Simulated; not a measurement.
# ReO6MgSr2, a composed functional: a self-consistent calculation at fixed positions

Program: an electronic-structure code (development build), plane waves with its own PAW datasets. The cell is strained, with displaced atoms. It was generated, and needn't be a real material.

## Input

Lengths are in Å, energies in eV and positions fractional. Keys for the starting density, mixing and convergence are left out.

```yaml
crystal:
  lattice:
    - [0.0062, 5.420167, 0.010921]
    - [5.430954, 0.0062, 0.024456]
    - [2.701186, 2.705417, -3.874925]
  atoms:
    - { symbol: Re, position: [0.984144, 0.997635, 0.007625] }
    - { symbol: O, position: [0.25835, 0.243304, 0.990771] }
    - { symbol: O, position: [0.243937, 0.753731, 0.000941] }
    - { symbol: O, position: [0.761878, 0.754326, 0.991899] }
    - { symbol: O, position: [0.758048, 0.247855, 0.988108] }
    - { symbol: Mg, position: [0.494151, 0.488019, 0.008306] }
    - { symbol: O, position: [0.245611, 0.233308, 0.512391] }
    - { symbol: O, position: [0.752902, 0.749268, 0.505321] }
    - { symbol: Sr, position: [0.756347, 0.262211, 0.492182] }
    - { symbol: Sr, position: [0.242646, 0.744946, 0.492746] }
kpoints:
  mp_grid: { grid: [4, 4, 5], shift: [0.5, 0.0, 0.0] }
magnetization:
  spin_polarized: false
scf:
  occupations: { method: fermi_dirac }
  lower_state_search: "off"
hamiltonian:
  pseudopotentials: { kind: paw }
  xc: { exchange: { b88: 0.78, rpw86: 0.22 }, correlation: vwn5 }
basis:
  ecutwfc: 420
```

## Result

- Free energy: -23629.3972 eV per cell, -2362.9397 eV per atom (its zero depends on the PAW datasets)
- Energy extrapolated to zero smearing: -23629.3273 eV per cell
- Valence electrons: 81
- k-points at the start of the run: 40
- Spin: not polarised

Electrons near each atom are the smooth valence density's integral over a sphere (radii in Å: Re 1.40, O 0.95, Mg 1.40, Sr 1.40). The spheres may overlap, only waves up to 11 Å⁻¹ are summed, and the values aren't ionic charges.

| Atom | Electrons |
|---|---|
| Re 1 | 14.95 |
| O 2 | 5.83 |
| O 3 | 5.83 |
| O 4 | 5.86 |
| O 5 | 5.89 |
| Mg 6 | 10.54 |
| O 7 | 5.83 |
| O 8 | 5.82 |
| Sr 9 | 8.09 |
| Sr 10 | 8.09 |

Long-wave Fourier components of the smooth valence density, as its integral over the cell times exp(-iG·r), in electrons:

| h k l | d, Å | Re | Im |
|---|---|---|---|
| 0 1 0 | 4.473 | 3.01 | -0.40 |
| 1 0 0 | 4.457 | 3.95 | 0.67 |
| 1 0 1 | 4.440 | 2.19 | 0.57 |
| 0 1 1 | 4.436 | 4.00 | -0.46 |
| 0 0 1 | 3.893 | 16.1 | 0.03 |
| 1 1 1 | 3.841 | 16.1 | 1.10 |
| 1 -1 0 | 3.832 | 16.1 | -1.01 |
| 1 1 0 | 2.747 | 13.8 | 1.33 |
| 1 -1 1 | 2.736 | 13.8 | 0.74 |
| 1 -1 -1 | 2.726 | 13.7 | 0.07 |
| 1 1 2 | 2.721 | 13.7 | 1.29 |
| 0 2 1 | 2.715 | 13.6 | 0.22 |
| 2 0 1 | 2.710 | 13.6 | 1.72 |
| 0 1 -1 | 2.350 | -0.47 | -0.51 |

This state isn't known to be the ground state.
